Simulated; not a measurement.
# PrRh3Ga, a composed functional: a self-consistent calculation at fixed positions

Program: an electronic-structure code (development build), plane waves with its own PAW datasets. The cell is a known structure type with other elements put in, at an estimated volume. It was generated, and needn't be a real material.

## Input

Lengths are in Å, energies in eV and positions fractional. Keys for the starting density, mixing and convergence are left out.

```yaml
crystal:
  lattice:
    - [4.462423, 0.0, 0.0]
    - [0.0, 4.462423, 0.0]
    - [0.0, 0.0, 4.462423]
  atoms:
    - { symbol: Pr, position: [0.0, 0.0, 0.0] }
    - { symbol: Rh, position: [0.0, 0.5, 0.5] }
    - { symbol: Rh, position: [0.5, 0.0, 0.5] }
    - { symbol: Rh, position: [0.5, 0.5, 0.0] }
    - { symbol: Ga, position: [0.5, 0.5, 0.5] }
kpoints:
  mp_grid: { grid: [4, 4, 4], shift: [0.0, 0.0, 0.0] }
magnetization:
  spin_polarized: false
scf:
  occupations: { method: fermi_dirac }
  lower_state_search: standard
hamiltonian:
  pseudopotentials: { kind: paw }
  xc: { exchange: r2scan, correlation: pbe }
basis:
  ecutwfc: 500
```

## Result

- Free energy: -29981.5535 eV per cell, -5996.3107 eV per atom (its zero depends on the PAW datasets)
- Energy extrapolated to zero smearing: -29981.3662 eV per cell
- Valence electrons: 77
- k-points at the start of the run: 36 (the crystal's symmetry wasn't imposed)
- Spin: not polarised

Electrons near each atom are the smooth valence density's integral over a sphere (radii in Å: Pr 1.40, Rh 1.40, Ga 1.40). The spheres may overlap, only waves up to 11 Å⁻¹ are summed, and the values aren't ionic charges.

| Atom | Electrons |
|---|---|
| Pr 1 | 10.24 |
| Rh 2 | 16.44 |
| Rh 3 | 16.44 |
| Rh 4 | 16.44 |
| Ga 5 | 13.72 |

Long-wave Fourier components of the smooth valence density, as its integral over the cell times exp(-iG·r), in electrons:

| h k l | d, Å | Re | Im |
|---|---|---|---|
| 0 0 1 | 4.462 | -16.0 | 0.00 |
| 0 1 0 | 4.462 | -16.0 | 0.00 |
| 1 0 0 | 4.462 | -16.0 | 0.00 |
| 0 1 1 | 3.155 | 4.01 | 0.00 |
| 0 1 -1 | 3.155 | 4.01 | 0.00 |
| 1 0 1 | 3.155 | 4.01 | 0.00 |
| 1 0 -1 | 3.155 | 4.01 | 0.00 |
| 1 1 0 | 3.155 | 4.01 | 0.00 |
| 1 -1 0 | 3.155 | 4.01 | 0.00 |
| 1 1 1 | 2.576 | 23.9 | 0.00 |
| 1 1 -1 | 2.576 | 23.9 | 0.00 |
| 1 -1 1 | 2.576 | 23.9 | 0.00 |
| 1 -1 -1 | 2.576 | 23.9 | 0.00 |
| 0 0 2 | 2.231 | 34.2 | 0.00 |

This state isn't known to be the ground state.
